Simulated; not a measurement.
# TiCs2Cl6, ωPBEh: a self-consistent calculation at fixed positions

Program: an electronic-structure code (development build), plane waves with its own PAW datasets. The cell is strained, with displaced atoms. It was generated, and needn't be a real material.

## Input

Lengths are in Å, energies in eV and positions fractional. Keys for the starting density, mixing and convergence are left out.

```yaml
crystal:
  lattice:
    - [0.000429, 5.231299, 5.23193]
    - [5.163355, 0.033708, 5.19865]
    - [5.155923, 5.190588, 0.041141]
  atoms:
    - { symbol: Ti, position: [0.998666, 0.004898, 0.992251] }
    - { symbol: Cs, position: [0.260474, 0.2394, 0.269406] }
    - { symbol: Cs, position: [0.755085, 0.747593, 0.744469] }
    - { symbol: Cl, position: [0.768798, 0.235607, 0.23158] }
    - { symbol: Cl, position: [0.247496, 0.779525, 0.211176] }
    - { symbol: Cl, position: [0.236886, 0.768666, 0.769654] }
    - { symbol: Cl, position: [0.767233, 0.239589, 0.767546] }
    - { symbol: Cl, position: [0.236058, 0.213444, 0.784368] }
    - { symbol: Cl, position: [0.769565, 0.784621, 0.228559] }
kpoints:
  mp_grid: { grid: [2, 2, 2], shift: [0, 0, 0] }
magnetization:
  spin_polarized: false
scf:
  occupations: { method: fermi_dirac }
hamiltonian:
  pseudopotentials: { kind: paw }
  xc: wpbeh
basis:
  ecutwfc: 420
```

## Result

The hybrid ran on the mesh above. Its free energy and density were then corrected to a 3×3×3 mesh, by adding the change that a PBE run showed between the two meshes.

- Free energy: -20345.7051 eV per cell, -2260.6339 eV per atom (its zero depends on the PAW datasets)
- Valence electrons: 72
- k-points at the start of the run: 8
- Spin: not polarised

Electrons near each atom are the smooth valence density's integral over a sphere (radii in Å: Ti 1.40, Cs 1.40, Cl 1.28). The spheres may overlap, only waves up to 11 Å⁻¹ are summed, and the values aren't ionic charges.

| Atom | Electrons |
|---|---|
| Ti 1 | 10.86 |
| Cs 2 | 6.68 |
| Cs 3 | 6.68 |
| Cl 4 | 6.23 |
| Cl 5 | 6.23 |
| Cl 6 | 6.24 |
| Cl 7 | 6.24 |
| Cl 8 | 6.26 |
| Cl 9 | 6.25 |

Long-wave Fourier components of the smooth valence density, as the integral over the cell of the density times exp(-iG·r), in electrons:

| h k l | d, Å | Re | Im |
|---|---|---|---|
| 1 1 1 | 6.013 | 15.6 | -0.05 |
| 1 0 0 | 6.012 | 13.0 | -0.01 |
| 0 1 0 | 5.962 | 15.7 | -0.38 |
| 0 0 1 | 5.950 | 14.6 | 0.53 |
| 1 1 0 | 5.194 | 9.50 | -1.55 |
| 1 0 1 | 5.194 | 9.28 | 0.53 |
| 0 1 1 | 5.159 | 9.17 | 0.09 |
| 2 1 1 | 3.699 | 7.95 | 0.33 |
| 1 2 1 | 3.663 | 8.33 | -0.20 |
| 1 -1 0 | 3.663 | 7.68 | -0.72 |
| 1 1 2 | 3.658 | 7.92 | -0.89 |
| 1 0 -1 | 3.658 | 7.90 | -1.44 |
| 0 1 -1 | 3.647 | 8.55 | 0.66 |
| 2 2 1 | 3.144 | 4.68 | 0.15 |

This state isn't known to be the ground state.
